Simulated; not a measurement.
# Ag2Y4Ga2S8, a composed functional: a self-consistent calculation at fixed positions

Program: an electronic-structure code (development build), plane waves with its own PAW datasets. The cell is a known structure type with other elements put in, at an estimated volume, with no exact symmetry. It was generated, and needn't be a real material.

## Input

Lengths are in Å, energies in eV and positions fractional. Keys for the starting density, mixing and convergence are left out.

```yaml
crystal:
  lattice:
    - [8.53417128, -0.08894454, -0.24461213]
    - [-0.07583039, 7.23725737, 0.08171022]
    - [-0.19838814, 0.0777307, 6.93810033]
  atoms:
    - { symbol: Ag, position: [0.970311, 0.358108, 0.461658] }
    - { symbol: Ag, position: [0.504552, 0.64236, 0.015168] }
    - { symbol: "Y", position: [0.24267, 0.805574, 0.536246] }
    - { symbol: "Y", position: [0.233867, 0.184683, 0.981107] }
    - { symbol: "Y", position: [0.78255, 0.815994, 0.518003] }
    - { symbol: "Y", position: [0.760182, 0.170687, 0.056235] }
    - { symbol: Ga, position: [0.513915, 0.315057, 0.500544] }
    - { symbol: Ga, position: [0.987138, 0.647238, 0.987764] }
    - { symbol: S, position: [0.251619, 0.169475, 0.411327] }
    - { symbol: S, position: [0.178352, 0.834326, 0.900118] }
    - { symbol: S, position: [0.734107, 0.212922, 0.374171] }
    - { symbol: S, position: [0.772654, 0.825385, 0.912736] }
    - { symbol: S, position: [0.032147, 0.674453, 0.347552] }
    - { symbol: S, position: [0.483696, 0.337161, 0.86135] }
    - { symbol: S, position: [0.502514, 0.655229, 0.371306] }
    - { symbol: S, position: [0.971948, 0.342024, 0.940689] }
kpoints:
  mp_grid: { grid: [2, 3, 3], shift: [0.5, 0.0, 0.0] }
magnetization:
  spin_polarized: false
scf:
  occupations: { method: gaussian, width: 0.1614 }
  lower_state_search: "off"
hamiltonian:
  pseudopotentials: { kind: paw }
  xc: { exchange: slater, correlation: none }
basis:
  ecutwfc: 420
```

## Result

- Free energy: -43226.4463 eV per cell, -2701.6529 eV per atom (its zero depends on the PAW datasets)
- Energy extrapolated to zero smearing: -43226.4192 eV per cell
- Valence electrons: 156
- k-points at the start of the run: 9
- Spin: not polarised

Electrons near each atom are the smooth valence density's integral over a sphere (radii in Å: Ag 1.40, Y 1.40, Ga 1.40, S 1.32). The spheres may overlap, only waves up to 11 Å⁻¹ are summed, and the values aren't ionic charges.

| Atom | Electrons |
|---|---|
| Ag 1 | 18.04 |
| Ag 2 | 17.97 |
| Y 3 | 8.98 |
| Y 4 | 8.90 |
| Y 5 | 8.75 |
| Y 6 | 9.23 |
| Ga 7 | 12.01 |
| Ga 8 | 12.39 |
| S 9 | 5.18 |
| S 10 | 5.39 |
| S 11 | 5.61 |
| S 12 | 5.31 |
| S 13 | 5.46 |
| S 14 | 5.31 |
| S 15 | 5.26 |
| S 16 | 5.53 |

Long-wave Fourier components of the smooth valence density, as its integral over the cell times exp(-iG·r), in electrons:

| h k l | d, Å | Re | Im |
|---|---|---|---|
| 1 0 0 | 8.522 | 6.07 | 5.53 |
| 0 1 0 | 7.235 | -21.0 | -1.24 |
| 0 0 1 | 6.928 | 2.28 | -6.74 |
| 1 -1 0 | 5.571 | -2.38 | -0.80 |
| 1 0 -1 | 5.532 | -11.7 | 1.01 |
| 1 1 0 | 5.462 | 4.36 | -5.48 |
| 1 0 1 | 5.232 | -0.27 | -2.28 |
| 0 1 1 | 5.059 | -7.19 | 21.8 |
| 0 1 -1 | 4.951 | 4.36 | 13.4 |
| 1 -1 -1 | 4.460 | 4.83 | -0.84 |
| 1 1 -1 | 4.332 | 8.27 | 0.18 |
| 2 0 0 | 4.261 | 23.7 | 3.95 |
| 1 1 1 | 4.248 | -2.52 | -3.71 |
| 1 -1 1 | 4.232 | 20.9 | 12.3 |

This state isn't known to be the ground state.
